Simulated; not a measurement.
# HgN2Cl2Cu3SbSe4, PBE: a self-consistent calculation at fixed positions

Program: an electronic-structure code (development build), plane waves with its own PAW datasets. The cell is a stack of two films. It was generated, and needn't be a real material.

## Input

Lengths are in Å, energies in eV and positions fractional. Keys for the starting density, mixing and convergence are left out.

```yaml
crystal:
  lattice:
    - [5.834054, 0.038074, 0.006181]
    - [-0.038074, -5.827351, 0.069246]
    - [0.010833, -0.121352, 10.288936]
  atoms:
    - { symbol: Hg, position: [0.035585, 0.577707, 0.105915] }
    - { symbol: "N", position: [0.770417, 0.828785, 0.096985] }
    - { symbol: "N", position: [0.26538, 0.332382, 0.101708] }
    - { symbol: Cl, position: [0.258109, 0.836868, 0.306747] }
    - { symbol: Cl, position: [0.77273, 0.330105, 0.303541] }
    - { symbol: Cu, position: [0.101999, 0.714865, 0.516296] }
    - { symbol: Sb, position: [0.596627, 0.219132, 0.513695] }
    - { symbol: Se, position: [0.343752, 0.969294, 0.662827] }
    - { symbol: Se, position: [0.855357, 0.986841, 0.91942] }
    - { symbol: Se, position: [0.866117, 0.473383, 0.659358] }
    - { symbol: Se, position: [0.372769, 0.441148, 0.927379] }
    - { symbol: Cu, position: [0.096896, 0.223151, 0.788931] }
    - { symbol: Cu, position: [0.608993, 0.707936, 0.787108] }
kpoints:
  mp_grid: { grid: [3, 3, 2], shift: [0.5, 0.5, 0.0] }
magnetization:
  spin_polarized: false
scf:
  occupations: { method: fermi_dirac }
  lower_state_search: "off"
hamiltonian:
  pseudopotentials: { kind: paw }
  xc: pbe
basis:
  ecutwfc: 420
```

## Result

- Free energy: -64970.2692 eV per cell, -4997.7130 eV per atom (its zero depends on the PAW datasets)
- Energy extrapolated to zero smearing: -64970.1038 eV per cell
- Valence electrons: 180
- k-points at the start of the run: 10
- Spin: not polarised

Electrons near each atom are the smooth valence density's integral over a sphere (radii in Å: Hg 1.40, N 1.02, Cl 1.28, Cu 1.40, Sb 1.40, Se 1.40). The spheres may overlap, only waves up to 11 Å⁻¹ are summed, and the values aren't ionic charges.

| Atom | Electrons |
|---|---|
| Hg 1 | 18.75 |
| N 2 | 4.40 |
| N 3 | 4.56 |
| Cl 4 | 6.12 |
| Cl 5 | 6.16 |
| Cu 6 | 18.22 |
| Sb 7 | 12.96 |
| Se 8 | 15.06 |
| Se 9 | 14.91 |
| Se 10 | 15.07 |
| Se 11 | 14.98 |
| Cu 12 | 18.53 |
| Cu 13 | 18.37 |

Long-wave Fourier components of the smooth valence density, as its integral over the cell times exp(-iG·r), in electrons:

| h k l | d, Å | Re | Im |
|---|---|---|---|
| 0 0 1 | 10.287 | 5.64 | 49.2 |
| 1 0 0 | 5.834 | 22.4 | -6.41 |
| 0 1 0 | 5.826 | -17.2 | 8.87 |
| 0 0 2 | 5.143 | -0.32 | -9.39 |
| 0 1 1 | 5.122 | -4.26 | 5.70 |
| 1 0 1 | 5.080 | 4.18 | -6.22 |
| 1 0 -1 | 5.069 | 9.77 | 10.0 |
| 0 1 -1 | 5.019 | -15.2 | -10.9 |
| 1 -1 0 | 4.149 | -10.6 | -4.53 |
| 1 1 0 | 4.096 | -12.6 | 3.75 |
| 0 1 2 | 3.902 | 7.17 | 19.2 |
| 1 -1 -1 | 3.869 | 65.1 | 17.2 |
| 1 0 2 | 3.862 | -1.11 | -20.5 |
| 1 0 -2 | 3.853 | 11.5 | 11.5 |

This state isn't known to be the ground state.
